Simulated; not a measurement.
# Os2Ge4, r2SCAN: a self-consistent calculation at fixed positions

Program: an electronic-structure code (development build), plane waves with its own PAW datasets. The cell is a known structure type with other elements put in, at an estimated volume. It was generated, and needn't be a real material.

## Input

Lengths are in Å, energies in eV and positions fractional. Keys for the starting density, mixing and convergence are left out.

```yaml
crystal:
  lattice:
    - [0.0, 4.756838, 0.0]
    - [0.0, -2.378419, 4.389036]
    - [4.135639, 2.378419, 0.0]
  atoms:
    - { symbol: Os, position: [0.0, 0.0, 0.0] }
    - { symbol: Os, position: [0.25, 0.5, 0.5] }
    - { symbol: Ge, position: [0.67, 0.0, 0.66] }
    - { symbol: Ge, position: [0.33, 0.0, 0.34] }
    - { symbol: Ge, position: [0.58, 0.5, 0.84] }
    - { symbol: Ge, position: [0.92, 0.5, 0.16] }
kpoints:
  mp_grid: { grid: [5, 4, 4], shift: [0.5, 0.5, 0.0] }
magnetization:
  spin_polarized: false
scf:
  occupations: { method: fermi_dirac, width: 0.0952 }
  lower_state_search: "off"
hamiltonian:
  pseudopotentials: { kind: paw }
  xc: r2scan
basis:
  ecutwfc: 500
```

## Result

- Free energy: -40003.0062 eV per cell, -6667.1677 eV per atom (its zero depends on the PAW datasets)
- Energy extrapolated to zero smearing: -40002.9206 eV per cell
- Valence electrons: 88
- k-points at the start of the run: 40
- Spin: not polarised

Electrons near each atom are the smooth valence density's integral over a sphere (radii in Å: Os 1.40, Ge 1.40). The spheres may overlap, only waves up to 11 Å⁻¹ are summed, and the values aren't ionic charges.

| Atom | Electrons |
|---|---|
| Os 1 | 15.05 |
| Os 2 | 15.05 |
| Ge 3 | 13.39 |
| Ge 4 | 13.39 |
| Ge 5 | 13.39 |
| Ge 6 | 13.39 |

Long-wave Fourier components of the smooth valence density, as its integral over the cell times exp(-iG·r), in electrons:

| h k l | d, Å | Re | Im |
|---|---|---|---|
| 1 0 0 | 3.732 | 0.65 | -0.65 |
| 1 0 1 | 3.732 | 0.65 | 0.65 |
| 1 -1 0 | 3.732 | 0.65 | 0.65 |
| 1 -1 1 | 3.732 | 0.65 | -0.65 |
| 0 1 1 | 3.010 | -2.37 | 0.00 |
| 0 1 -1 | 3.010 | -2.36 | 0.00 |
| 1 1 0 | 2.386 | -1.18 | -1.18 |
| 1 1 1 | 2.386 | -1.18 | 1.18 |
| 1 -2 0 | 2.386 | -1.18 | 1.18 |
| 1 -2 1 | 2.386 | -1.18 | -1.18 |
| 1 0 2 | 2.302 | 22.8 | -22.8 |
| 1 0 -1 | 2.302 | 22.8 | 22.8 |
| 1 -1 2 | 2.302 | 22.8 | 22.8 |
| 1 -1 -1 | 2.302 | 22.8 | -22.8 |

This state isn't known to be the ground state.
